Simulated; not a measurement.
# CaAl2I2, LC-ωPBE: a self-consistent calculation at fixed positions

Program: an electronic-structure code (development build), plane waves with its own PAW datasets. The cell is a known structure type with other elements put in, then strained and with its atoms displaced. It was generated, and needn't be a real material.

## Input

Lengths are in Å, energies in eV and positions fractional. Keys for the starting density, mixing and convergence are left out.

```yaml
crystal:
  lattice:
    - [4.775512, 0.006984, 0.010556]
    - [-2.381708, 4.104811, -0.001362]
    - [0.018142, 0.007772, 8.197392]
  atoms:
    - { symbol: Ca, position: [0.961731, 0.995646, 0.00906] }
    - { symbol: Al, position: [0.331419, 0.638792, 0.620608] }
    - { symbol: Al, position: [0.678535, 0.345606, 0.378084] }
    - { symbol: I, position: [0.359183, 0.670091, 0.269695] }
    - { symbol: I, position: [0.673965, 0.330459, 0.753016] }
kpoints:
  mp_grid: { grid: [3, 3, 1], shift: [0, 0, 0] }
magnetization:
  spin_polarized: false
scf:
  occupations: { method: gaussian, width: 0.0115 }
hamiltonian:
  pseudopotentials: { kind: paw }
  xc: lc_wpbe
basis:
  ecutwfc: 420
```

## Result

The hybrid ran on the mesh above. Its free energy and density were then corrected to a 4×5×3 mesh, by adding the change that a PBE run showed between the two meshes.

- Free energy: -17914.8084 eV per cell, -3582.9617 eV per atom (its zero depends on the PAW datasets)
- Valence electrons: 50
- k-points at the start of the run: 5
- Spin: not polarised

Electrons near each atom are the smooth valence density's integral over a sphere (radii in Å: Ca 1.40, Al 1.40, I 1.40). The spheres may overlap, only waves up to 11 Å⁻¹ are summed, and the values aren't ionic charges.

| Atom | Electrons |
|---|---|
| Ca 1 | 8.19 |
| Al 2 | 1.80 |
| Al 3 | 1.82 |
| I 4 | 15.16 |
| I 5 | 15.14 |

Long-wave Fourier components of the smooth valence density, as its integral over the cell times exp(-iG·r), in electrons:

| h k l | d, Å | Re | Im |
|---|---|---|---|
| 0 0 1 | 8.197 | 3.67 | -0.39 |
| 1 0 0 | 4.134 | -8.22 | 3.16 |
| 1 -1 0 | 4.123 | -6.01 | 2.68 |
| 0 1 0 | 4.108 | -6.72 | 0.08 |
| 0 0 2 | 4.099 | -17.7 | 2.76 |
| 1 0 1 | 3.698 | -10.8 | 4.51 |
| 1 -1 1 | 3.688 | 26.6 | -2.61 |
| 1 0 -1 | 3.684 | 25.7 | 1.30 |
| 1 -1 -1 | 3.679 | -12.5 | 2.23 |
| 0 1 1 | 3.676 | 27.1 | -1.71 |
| 0 1 -1 | 3.670 | -11.9 | -0.76 |
| 1 0 2 | 2.918 | 16.7 | -2.34 |
| 1 -1 2 | 2.911 | 13.2 | -1.36 |
| 0 1 2 | 2.904 | 13.6 | -1.60 |

This state isn't known to be the ground state.
